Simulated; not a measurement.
# Rb2NaVCl6, PBE: a self-consistent calculation at fixed positions

Program: an electronic-structure code (development build), plane waves with its own PAW datasets. The cell is a known structure type with other elements put in, at an estimated volume. It was generated, and needn't be a real material.

## Input

Lengths are in Å, energies in eV and positions fractional. Keys for the starting density, mixing and convergence are left out.

```yaml
crystal:
  lattice:
    - [0.0, 5.21894, 5.21894]
    - [5.21894, 0.0, 5.21894]
    - [5.21894, 5.21894, 0.0]
  atoms:
    - { symbol: Rb, position: [0.25, 0.25, 0.25] }
    - { symbol: Rb, position: [0.75, 0.75, 0.75] }
    - { symbol: Na, position: [0.5, 0.5, 0.5] }
    - { symbol: V, position: [0.0, 0.0, 0.0] }
    - { symbol: Cl, position: [0.23135, 0.76865, 0.76865] }
    - { symbol: Cl, position: [0.76865, 0.23135, 0.76865] }
    - { symbol: Cl, position: [0.76865, 0.23135, 0.23135] }
    - { symbol: Cl, position: [0.23135, 0.76865, 0.23135] }
    - { symbol: Cl, position: [0.76865, 0.76865, 0.23135] }
    - { symbol: Cl, position: [0.23135, 0.23135, 0.76865] }
kpoints:
  mp_grid: { grid: [3, 3, 3], shift: [0.0, 0.0, 0.0] }
magnetization:
  spin_polarized: false
scf:
  occupations: { method: gaussian, width: 0.0172 }
  lower_state_search: "off"
hamiltonian:
  pseudopotentials: { kind: paw }
  xc: pbe
basis:
  ecutwfc: 420
```

## Result

- Free energy: -17426.3541 eV per cell, -1742.6354 eV per atom (its zero depends on the PAW datasets)
- Energy extrapolated to zero smearing: -17426.3512 eV per cell
- Valence electrons: 82
- k-points at the start of the run: 4
- Spin: not polarised

Electrons near each atom are the smooth valence density's integral over a sphere (radii in Å: Rb 1.40, Na 1.40, V 1.40, Cl 1.28). The spheres may overlap, only waves up to 11 Å⁻¹ are summed, and the values aren't ionic charges.

| Atom | Electrons |
|---|---|
| Rb 1 | 7.43 |
| Rb 2 | 7.43 |
| Na 3 | 8.23 |
| V 4 | 12.02 |
| Cl 5 | 6.23 |
| Cl 6 | 6.23 |
| Cl 7 | 6.23 |
| Cl 8 | 6.23 |
| Cl 9 | 6.23 |
| Cl 10 | 6.23 |

Long-wave Fourier components of the smooth valence density, as its integral over the cell times exp(-iG·r), in electrons:

| h k l | d, Å | Re | Im |
|---|---|---|---|
| 0 0 1 | 6.026 | 7.42 | 0.00 |
| 0 1 0 | 6.026 | 7.42 | 0.00 |
| 1 0 0 | 6.026 | 7.42 | 0.00 |
| 1 1 1 | 6.026 | 7.42 | 0.00 |
| 0 1 1 | 5.219 | 17.0 | 0.00 |
| 1 0 1 | 5.219 | 17.0 | 0.00 |
| 1 1 0 | 5.219 | 17.0 | 0.00 |
| 0 1 -1 | 3.690 | 18.3 | 0.00 |
| 1 0 -1 | 3.690 | 18.3 | 0.00 |
| 1 1 2 | 3.690 | 18.3 | 0.00 |
| 1 2 1 | 3.690 | 18.3 | 0.00 |
| 1 -1 0 | 3.690 | 18.3 | 0.00 |
| 2 1 1 | 3.690 | 18.3 | 0.00 |
| 1 1 -1 | 3.147 | 0.89 | 0.00 |

This state isn't known to be the ground state.
